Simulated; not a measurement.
# Ho2Au6, a composed functional: a self-consistent calculation at fixed positions

Program: an electronic-structure code (development build), plane waves with its own PAW datasets. The cell is a known structure type with other elements put in, at an estimated volume. It was generated, and needn't be a real material.

## Input

Lengths are in Å, energies in eV and positions fractional. Keys for the starting density, mixing and convergence are left out.

```yaml
crystal:
  lattice:
    - [6.063453, 0.0, 0.0]
    - [0.0, 4.996772, 0.0]
    - [0.0, 0.0, 5.147851]
  atoms:
    - { symbol: Ho, position: [0.0, 0.0, 0.655] }
    - { symbol: Ho, position: [0.5, 0.5, 0.345] }
    - { symbol: Au, position: [0.25, 0.0, 0.155] }
    - { symbol: Au, position: [0.75, 0.0, 0.155] }
    - { symbol: Au, position: [0.75, 0.5, 0.845] }
    - { symbol: Au, position: [0.25, 0.5, 0.845] }
    - { symbol: Au, position: [0.0, 0.5, 0.345] }
    - { symbol: Au, position: [0.5, 0.0, 0.655] }
kpoints:
  mp_grid: { grid: [3, 4, 4], shift: [0.5, 0.5, 0.0] }
magnetization:
  spin_polarized: false
scf:
  occupations: { method: cold, width: 0.0274 }
hamiltonian:
  pseudopotentials: { kind: paw }
  xc: { exchange: r2scan, correlation: pbe }
basis:
  ecutwfc: 500
```

## Result

- Free energy: -101627.2484 eV per cell, -12703.4061 eV per atom (its zero depends on the PAW datasets)
- Energy extrapolated to zero smearing: -101627.2451 eV per cell
- Valence electrons: 156
- k-points at the start of the run: 24 (the crystal's symmetry wasn't imposed)
- Spin: not polarised

Electrons near each atom are the smooth valence density's integral over a sphere (radii in Å: Ho 1.40, Au 1.40). The spheres may overlap, only waves up to 11 Å⁻¹ are summed, and the values aren't ionic charges.

| Atom | Electrons |
|---|---|
| Ho 1 | 18.95 |
| Ho 2 | 18.95 |
| Au 3 | 17.90 |
| Au 4 | 17.90 |
| Au 5 | 17.90 |
| Au 6 | 17.90 |
| Au 7 | 17.91 |
| Au 8 | 17.91 |

Long-wave Fourier components of the smooth valence density, as its integral over the cell times exp(-iG·r), in electrons:

| h k l | d, Å | Re | Im |
|---|---|---|---|
| 0 0 1 | 5.148 | -1.84 | 0.00 |
| 1 0 1 | 3.924 | 0.00 | 2.60 |
| 1 0 -1 | 3.924 | 0.00 | -2.60 |
| 1 1 0 | 3.856 | 3.18 | 0.00 |
| 1 -1 0 | 3.856 | 3.18 | 0.00 |
| 0 1 1 | 3.586 | 0.00 | 2.55 |
| 0 1 -1 | 3.586 | 0.00 | -2.55 |
| 1 1 1 | 3.086 | -1.90 | -0.01 |
| 1 1 -1 | 3.086 | -1.90 | 0.01 |
| 1 -1 1 | 3.086 | -1.90 | 0.01 |
| 1 -1 -1 | 3.086 | -1.90 | -0.01 |
| 2 0 0 | 3.032 | 3.59 | 0.00 |
| 2 0 1 | 2.612 | -48.2 | 0.00 |
| 2 0 -1 | 2.612 | -48.2 | 0.00 |

This state isn't known to be the ground state.
